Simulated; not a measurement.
# Cu2Ga2Se4, PBE: a self-consistent calculation at fixed positions

Program: an electronic-structure code (development build), plane waves with its own PAW datasets. The cell is disordered. It was generated, and needn't be a real material.

## Input

Lengths are in Å, energies in eV and positions fractional. Keys for the starting density, mixing and convergence are left out.

```yaml
crystal:
  lattice:
    - [4.938837, -1.483682, -0.013702]
    - [-0.303949, 6.876632, 0.142494]
    - [0.964027, 0.175491, 5.272105]
  atoms:
    - { symbol: Cu, position: [0.655767, 0.893832, 0.836944] }
    - { symbol: Cu, position: [0.433734, 0.948566, 0.365224] }
    - { symbol: Ga, position: [0.087516, 0.611988, 0.935379] }
    - { symbol: Ga, position: [0.73164, 0.357768, 0.640915] }
    - { symbol: Se, position: [0.507051, 0.484431, 0.088717] }
    - { symbol: Se, position: [0.022838, 0.167874, 0.31282] }
    - { symbol: Se, position: [0.847849, 0.74223, 0.376691] }
    - { symbol: Se, position: [0.158087, 0.242919, 0.788809] }
kpoints:
  mp_grid: { grid: [4, 3, 4], shift: [0.5, 0.0, 0.5] }
magnetization:
  spin_polarized: false
scf:
  occupations: { method: methfessel_paxton, width: 0.1152 }
  lower_state_search: "off"
hamiltonian:
  pseudopotentials: { kind: paw }
  xc: pbe
basis:
  ecutwfc: 420
```

## Result

- Free energy: -42689.9602 eV per cell, -5336.2450 eV per atom (its zero depends on the PAW datasets)
- Energy extrapolated to zero smearing: -42689.9599 eV per cell
- Valence electrons: 128
- k-points at the start of the run: 24
- Spin: not polarised

Electrons near each atom are the smooth valence density's integral over a sphere (radii in Å: Cu 1.40, Ga 1.40, Se 1.40). The spheres may overlap, only waves up to 11 Å⁻¹ are summed, and the values aren't ionic charges.

| Atom | Electrons |
|---|---|
| Cu 1 | 18.02 |
| Cu 2 | 17.98 |
| Ga 3 | 11.70 |
| Ga 4 | 11.75 |
| Se 5 | 14.87 |
| Se 6 | 14.83 |
| Se 7 | 14.82 |
| Se 8 | 14.86 |

Long-wave Fourier components of the smooth valence density, as its integral over the cell times exp(-iG·r), in electrons:

| h k l | d, Å | Re | Im |
|---|---|---|---|
| 0 1 0 | 6.464 | 7.12 | 1.08 |
| 0 0 1 | 5.264 | 0.63 | -1.37 |
| 1 0 0 | 4.784 | -1.86 | 10.7 |
| 1 -1 0 | 4.687 | 9.61 | 13.0 |
| 0 1 1 | 4.309 | -10.2 | -2.83 |
| 1 0 1 | 3.921 | -11.1 | -6.11 |
| 0 1 -1 | 3.887 | -27.9 | 10.9 |
| 1 -1 1 | 3.700 | -2.29 | 7.56 |
| 1 1 0 | 3.338 | -23.9 | -12.3 |
| 1 -1 -1 | 3.330 | 20.3 | 19.2 |
| 1 0 -1 | 3.253 | 1.59 | -10.4 |
| 1 -2 0 | 3.240 | -17.2 | 35.2 |
| 0 2 0 | 3.232 | -2.27 | 13.9 |
| 1 1 1 | 3.087 | -4.89 | 7.92 |

This state isn't known to be the ground state.
